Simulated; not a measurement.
# Bi4Cu4O3, a composed functional: a self-consistent calculation at fixed positions

Program: an electronic-structure code (development build), plane waves with its own PAW datasets. The cell is a crystal's, with a point defect. It was generated, and needn't be a real material.

## Input

Lengths are in Å, energies in eV and positions fractional. Keys for the starting density, mixing and convergence are left out.

```yaml
crystal:
  lattice:
    - [0.106285, -0.091565, 5.515944]
    - [4.642005, -4.449022, 2.920748]
    - [4.563983, 4.477286, -2.745862]
  atoms:
    - { symbol: Bi, position: [0.263072, 0.185986, 0.178977] }
    - { symbol: Bi, position: [0.57518, 0.180152, 0.815837] }
    - { symbol: Bi, position: [0.24492, 0.813155, 0.830678] }
    - { symbol: Bi, position: [0.946445, 0.80723, 0.178252] }
    - { symbol: Cu, position: [0.908092, 0.201955, 0.513363] }
    - { symbol: Cu, position: [0.899126, 0.499649, 0.799795] }
    - { symbol: Cu, position: [0.605485, 0.787908, 0.507042] }
    - { symbol: Cu, position: [0.590407, 0.493695, 0.206534] }
    - { symbol: O, position: [0.076687, 0.178997, 0.818434] }
    - { symbol: O, position: [0.763198, 0.808241, 0.820423] }
    - { symbol: O, position: [0.428515, 0.812105, 0.166422] }
kpoints:
  mp_grid: { grid: [4, 3, 3], shift: [0.0, 0.0, 0.0] }
magnetization:
  spin_polarized: false
scf:
  occupations: { method: tetrahedron }
  lower_state_search: "off"
hamiltonian:
  pseudopotentials: { kind: paw }
  xc: { exchange: { pbe: 0.21, b88: 0.79 }, correlation: lyp }
total_charge: -1
basis:
  ecutwfc: 420
```

## Result

- Free energy: -77881.1483 eV per cell, -7080.1044 eV per atom (its zero depends on the PAW datasets)
- Valence electrons: 155
- k-points at the start of the run: 19
- Spin: not polarised

Electrons near each atom are the smooth valence density's integral over a sphere (radii in Å: Bi 1.40, Cu 1.40, O 0.95). The spheres may overlap, only waves up to 11 Å⁻¹ are summed, and the values aren't ionic charges.

| Atom | Electrons |
|---|---|
| Bi 1 | 12.77 |
| Bi 2 | 12.76 |
| Bi 3 | 12.82 |
| Bi 4 | 12.79 |
| Cu 5 | 18.47 |
| Cu 6 | 18.62 |
| Cu 7 | 18.44 |
| Cu 8 | 18.39 |
| O 9 | 5.68 |
| O 10 | 5.66 |
| O 11 | 5.67 |

Long-wave Fourier components of the smooth valence density, as its integral over the cell times exp(-iG·r), in electrons:

| h k l | d, Å | Re | Im |
|---|---|---|---|
| 0 0 1 | 6.394 | 4.55 | 7.08 |
| 0 1 0 | 6.348 | 0.16 | 5.17 |
| 1 1 0 | 4.810 | -3.38 | -33.2 |
| 1 1 -1 | 4.748 | -2.21 | 30.4 |
| 1 0 -1 | 4.649 | 7.75 | -38.9 |
| 1 0 0 | 4.606 | 0.56 | 25.7 |
| 0 1 1 | 4.600 | -3.89 | 6.56 |
| 0 1 -1 | 4.415 | -12.8 | -0.36 |
| 1 2 0 | 3.353 | -3.70 | 1.29 |
| 1 1 1 | 3.315 | -0.20 | 2.02 |
| 1 2 -1 | 3.295 | -4.77 | -0.25 |
| 1 0 -2 | 3.257 | 3.74 | -0.41 |
| 1 1 -2 | 3.255 | 3.77 | -3.59 |
| 1 0 1 | 3.212 | -7.20 | 1.30 |

This state isn't known to be the ground state.
